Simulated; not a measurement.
# Ge8B4Li16, PBE: a self-consistent calculation at fixed positions

Program: an electronic-structure code (development build), plane waves with its own PAW datasets. The cell is a slab in vacuum. It was generated, and needn't be a real material.

## Input

Lengths are in Å, energies in eV and positions fractional. Keys for the starting density, mixing and convergence are left out.

```yaml
crystal:
  lattice:
    - [4.48262, 0.0, 0.0]
    - [-2.238938, -3.918436, 0.0]
    - [0.0, 0.0, 40.35660499]
  atoms:
    - { symbol: Ge, position: [0.76186, 0.239872, 0.2708628] }
    - { symbol: Ge, position: [0.097111, 0.960394, 0.41899924] }
    - { symbol: Ge, position: [0.403638, 0.594092, 0.57249977] }
    - { symbol: Ge, position: [0.780375, 0.226722, 0.73088904] }
    - { symbol: Ge, position: [0.755397, 0.227852, 0.21062228] }
    - { symbol: Ge, position: [0.09583, 0.922471, 0.35223316] }
    - { symbol: Ge, position: [0.361315, 0.55915, 0.50838477] }
    - { symbol: Ge, position: [0.761778, 0.19134, 0.66119197] }
    - { symbol: B, position: [0.082137, 0.896194, 0.2934525] }
    - { symbol: B, position: [0.499966, 0.620699, 0.44470411] }
    - { symbol: B, position: [0.729387, 0.293242, 0.59576028] }
    - { symbol: B, position: [0.117689, 0.966154, 0.75109308] }
    - { symbol: Li, position: [0.43071, 0.620785, 0.31356565] }
    - { symbol: Li, position: [0.797628, 0.258822, 0.46475935] }
    - { symbol: Li, position: [0.08757, 0.944317, 0.6199892] }
    - { symbol: Li, position: [0.443503, 0.638811, 0.77556009] }
    - { symbol: Li, position: [0.452558, 0.554881, 0.25220469] }
    - { symbol: Li, position: [0.772736, 0.233865, 0.39648676] }
    - { symbol: Li, position: [0.131415, 0.88871, 0.55463875] }
    - { symbol: Li, position: [0.449389, 0.609868, 0.69790495] }
    - { symbol: Li, position: [0.031274, 0.840306, 0.23077645] }
    - { symbol: Li, position: [0.436604, 0.591662, 0.38462848] }
    - { symbol: Li, position: [0.80208, 0.295557, 0.53442264] }
    - { symbol: Li, position: [0.094583, 0.909462, 0.68580536] }
    - { symbol: Li, position: [0.752696, 0.259376, 0.32883833] }
    - { symbol: Li, position: [0.120723, 0.891502, 0.48327591] }
    - { symbol: Li, position: [0.402283, 0.521289, 0.63542114] }
    - { symbol: Li, position: [0.787409, 0.248498, 0.78937772] }
kpoints:
  mp_grid: { grid: [5, 5, 1], shift: [0.5, 0.5, 0.0] }
magnetization:
  spin_polarized: false
scf:
  occupations: { method: fermi_dirac }
  lower_state_search: "off"
hamiltonian:
  pseudopotentials: { kind: paw }
  xc: pbe
efield:
  axis: 3
  dipole_correction: true
  amplitude: 0.032
basis:
  ecutwfc: 420
```

## Result

- Free energy: -38252.2482 eV per cell, -1366.1517 eV per atom (its zero depends on the PAW datasets)
- Energy extrapolated to zero smearing: -38252.0818 eV per cell
- Valence electrons: 172
- k-points at the start of the run: 13
- Spin: not polarised

Electrons near each atom are the smooth valence density's integral over a sphere (radii in Å: Ge 1.40, B 1.15, Li 1.40). The spheres may overlap, only waves up to 11 Å⁻¹ are summed, and the values aren't ionic charges.

| Atom | Electrons |
|---|---|
| Ge 1 | 12.92 |
| Ge 2 | 12.76 |
| Ge 3 | 12.81 |
| Ge 4 | 12.73 |
| Ge 5 | 12.72 |
| Ge 6 | 12.86 |
| Ge 7 | 12.86 |
| Ge 8 | 12.81 |
| B 9 | 2.25 |
| B 10 | 2.20 |
| B 11 | 2.19 |
| B 12 | 2.17 |
| Li 13 | 2.67 |
| Li 14 | 2.59 |
| Li 15 | 2.62 |
| Li 16 | 2.50 |
| Li 17 | 2.74 |
| Li 18 | 2.73 |
| Li 19 | 2.77 |
| Li 20 | 2.65 |
| Li 21 | 2.75 |
| Li 22 | 2.72 |
| Li 23 | 2.84 |
| Li 24 | 2.77 |
| Li 25 | 2.88 |
| Li 26 | 2.80 |
| Li 27 | 2.79 |
| Li 28 | 2.58 |

Long-wave Fourier components of the smooth valence density, as its integral over the cell times exp(-iG·r), in electrons:

| h k l | d, Å | Re | Im |
|---|---|---|---|
| 0 0 1 | 40.357 | -84.1 | -10.7 |
| 0 0 2 | 20.178 | -29.4 | -4.37 |
| 0 0 3 | 13.452 | 16.3 | 7.69 |
| 0 0 4 | 10.089 | 22.2 | 6.81 |
| 0 0 5 | 8.071 | 1.18 | 1.41 |
| 0 0 6 | 6.726 | -14.6 | -18.5 |
| 0 0 7 | 5.765 | -4.85 | 10.2 |
| 0 0 8 | 5.045 | 3.86 | -0.96 |
| 0 0 9 | 4.484 | 8.11 | 7.02 |
| 0 0 10 | 4.036 | -3.64 | -0.86 |
| 0 1 0 | 3.918 | 7.52 | -21.6 |
| 0 1 1 | 3.900 | 2.97 | -20.1 |
| 0 1 -1 | 3.900 | 0.45 | 3.36 |
| 1 0 0 | 3.892 | 6.16 | 15.7 |

This state isn't known to be the ground state.
